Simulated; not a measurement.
# Na4O8Fe2In2, r2SCAN: a self-consistent calculation at fixed positions

Program: an electronic-structure code (development build), plane waves with its own PAW datasets. The cell is a known structure type with other elements put in, at an estimated volume. It was generated, and needn't be a real material.

## Input

Lengths are in Å, energies in eV and positions fractional. Keys for the starting density, mixing and convergence are left out.

```yaml
crystal:
  lattice:
    - [5.472325, 0.0, 0.0]
    - [-0.001048, 7.372583, 0.0]
    - [0.0, 0.0, 5.758016]
  atoms:
    - { symbol: Na, position: [0.4842, 0.2504, 0.3212] }
    - { symbol: Na, position: [0.9842, 0.7504, 0.6788] }
    - { symbol: O, position: [0.9246, 0.2229, 0.3818] }
    - { symbol: O, position: [0.4246, 0.7229, 0.6182] }
    - { symbol: O, position: [0.4215, 0.5471, 0.1547] }
    - { symbol: O, position: [0.9215, 0.0471, 0.8453] }
    - { symbol: O, position: [0.3664, 0.9518, 0.2047] }
    - { symbol: O, position: [0.8664, 0.4518, 0.7953] }
    - { symbol: Na, position: [0.9967, 0.4862, 0.1804] }
    - { symbol: Na, position: [0.4967, 0.9862, 0.8196] }
    - { symbol: Fe, position: [0.0, 0.0, 0.1855] }
    - { symbol: Fe, position: [0.5, 0.5, 0.8145] }
    - { symbol: O, position: [0.8346, 0.7733, 0.2925] }
    - { symbol: O, position: [0.3346, 0.2733, 0.7075] }
    - { symbol: In, position: [0.0061, 0.2451, 0.6845] }
    - { symbol: In, position: [0.5061, 0.7451, 0.3155] }
kpoints:
  mp_grid: { grid: [4, 3, 3], shift: [0.5, 0.0, 0.5] }
magnetization:
  spin_polarized: false
scf:
  occupations: { method: fermi_dirac }
  lower_state_search: "off"
hamiltonian:
  pseudopotentials: { kind: paw }
  xc: r2scan
basis:
  ecutwfc: 500
```

## Result

- Free energy: -30690.9125 eV per cell, -1918.1820 eV per atom (its zero depends on the PAW datasets)
- Energy extrapolated to zero smearing: -30690.7191 eV per cell
- Valence electrons: 142
- k-points at the start of the run: 12
- Spin: not polarised

Electrons near each atom are the smooth valence density's integral over a sphere (radii in Å: Na 1.40, O 0.95, Fe 1.40, In 1.40). The spheres may overlap, only waves up to 11 Å⁻¹ are summed, and the values aren't ionic charges.

| Atom | Electrons |
|---|---|
| Na 1 | 8.33 |
| Na 2 | 8.33 |
| O 3 | 5.77 |
| O 4 | 5.77 |
| O 5 | 5.78 |
| O 6 | 5.78 |
| O 7 | 5.76 |
| O 8 | 5.76 |
| Na 9 | 8.39 |
| Na 10 | 8.39 |
| Fe 11 | 15.50 |
| Fe 12 | 15.50 |
| O 13 | 5.77 |
| O 14 | 5.77 |
| In 15 | 13.41 |
| In 16 | 13.41 |

Long-wave Fourier components of the smooth valence density, as its integral over the cell times exp(-iG·r), in electrons:

| h k l | d, Å | Re | Im |
|---|---|---|---|
| 0 0 1 | 5.758 | 0.75 | 0.00 |
| 0 1 1 | 4.538 | 11.9 | -14.4 |
| 0 1 -1 | 4.538 | -11.9 | 14.4 |
| 1 -1 0 | 4.394 | 19.3 | 13.5 |
| 1 1 0 | 4.394 | 14.0 | -15.4 |
| 1 0 1 | 3.967 | -0.08 | -4.04 |
| 1 0 -1 | 3.967 | 0.08 | 4.04 |
| 0 2 0 | 3.686 | 4.71 | 1.14 |
| 1 -1 1 | 3.493 | 3.80 | -3.75 |
| 1 -1 -1 | 3.493 | 3.80 | -3.75 |
| 1 1 1 | 3.493 | 6.30 | 2.73 |
| 1 1 -1 | 3.493 | 6.30 | 2.73 |
| 0 2 1 | 3.105 | 42.3 | 1.50 |
| 0 2 -1 | 3.105 | 42.3 | 1.50 |

This state isn't known to be the ground state.
